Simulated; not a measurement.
# ScSb, a composed functional: a self-consistent calculation at fixed positions

Program: an electronic-structure code (development build), plane waves with its own PAW datasets. The cell is strained, with displaced atoms. It was generated, and needn't be a real material.

## Input

Lengths are in Å, energies in eV and positions fractional. Keys for the starting density, mixing and convergence are left out.

```yaml
crystal:
  lattice:
    - [-0.018067, 2.935449, 2.900223]
    - [2.918511, 0.019879, 2.862277]
    - [2.94305, 2.922042, -0.00466]
  atoms:
    - { symbol: Sc, position: [0.952642, 0.926881, 0.063793] }
    - { symbol: Sb, position: [0.485089, 0.417829, 0.518088] }
kpoints:
  mp_grid: { grid: [5, 5, 5], shift: [0.0, 0.0, 0.5] }
magnetization:
  spin_polarized: false
scf:
  occupations: { method: fermi_dirac }
  lower_state_search: "off"
hamiltonian:
  pseudopotentials: { kind: paw }
  xc:
    exchange: { pbe: { weight: 1.0, kappa: 1.143, mu: 0.1267 } }
    correlation: { pbe: { weight: 1.0, beta: 0.059 } }
basis:
  ecutwfc: 420
```

## Result

- Free energy: -8519.3617 eV per cell, -4259.6808 eV per atom (its zero depends on the PAW datasets)
- Energy extrapolated to zero smearing: -8519.3537 eV per cell
- Valence electrons: 26
- k-points at the start of the run: 63
- Spin: not polarised

Electrons near each atom are the smooth valence density's integral over a sphere (radii in Å: Sc 1.40, Sb 1.40). The spheres may overlap, only waves up to 11 Å⁻¹ are summed, and the values aren't ionic charges.

| Atom | Electrons |
|---|---|
| Sc 1 | 9.52 |
| Sb 2 | 13.33 |

Long-wave Fourier components of the smooth valence density, as the integral over the cell of the density times exp(-iG·r), in electrons:

| h k l | d, Å | Re | Im |
|---|---|---|---|
| 1 0 0 | 3.392 | -3.17 | 1.12 |
| 0 0 1 | 3.370 | -3.38 | -1.60 |
| 1 1 1 | 3.363 | -2.14 | -2.26 |
| 0 1 0 | 3.333 | -2.31 | -1.76 |
| 0 1 1 | 2.940 | 14.2 | 3.78 |
| 1 0 1 | 2.919 | 14.8 | -0.80 |
| 1 1 0 | 2.883 | 11.4 | 9.05 |
| 1 0 -1 | 2.074 | 9.22 | 4.00 |
| 1 1 2 | 2.074 | 9.93 | 2.08 |
| 1 -1 0 | 2.069 | 9.74 | -3.17 |
| 2 1 1 | 2.063 | 8.39 | 5.94 |
| 1 2 1 | 2.043 | 6.04 | 8.12 |
| 0 1 -1 | 2.039 | 7.55 | 6.69 |
| 1 -1 -1 | 1.776 | -1.40 | 2.32 |

This state isn't known to be the ground state.
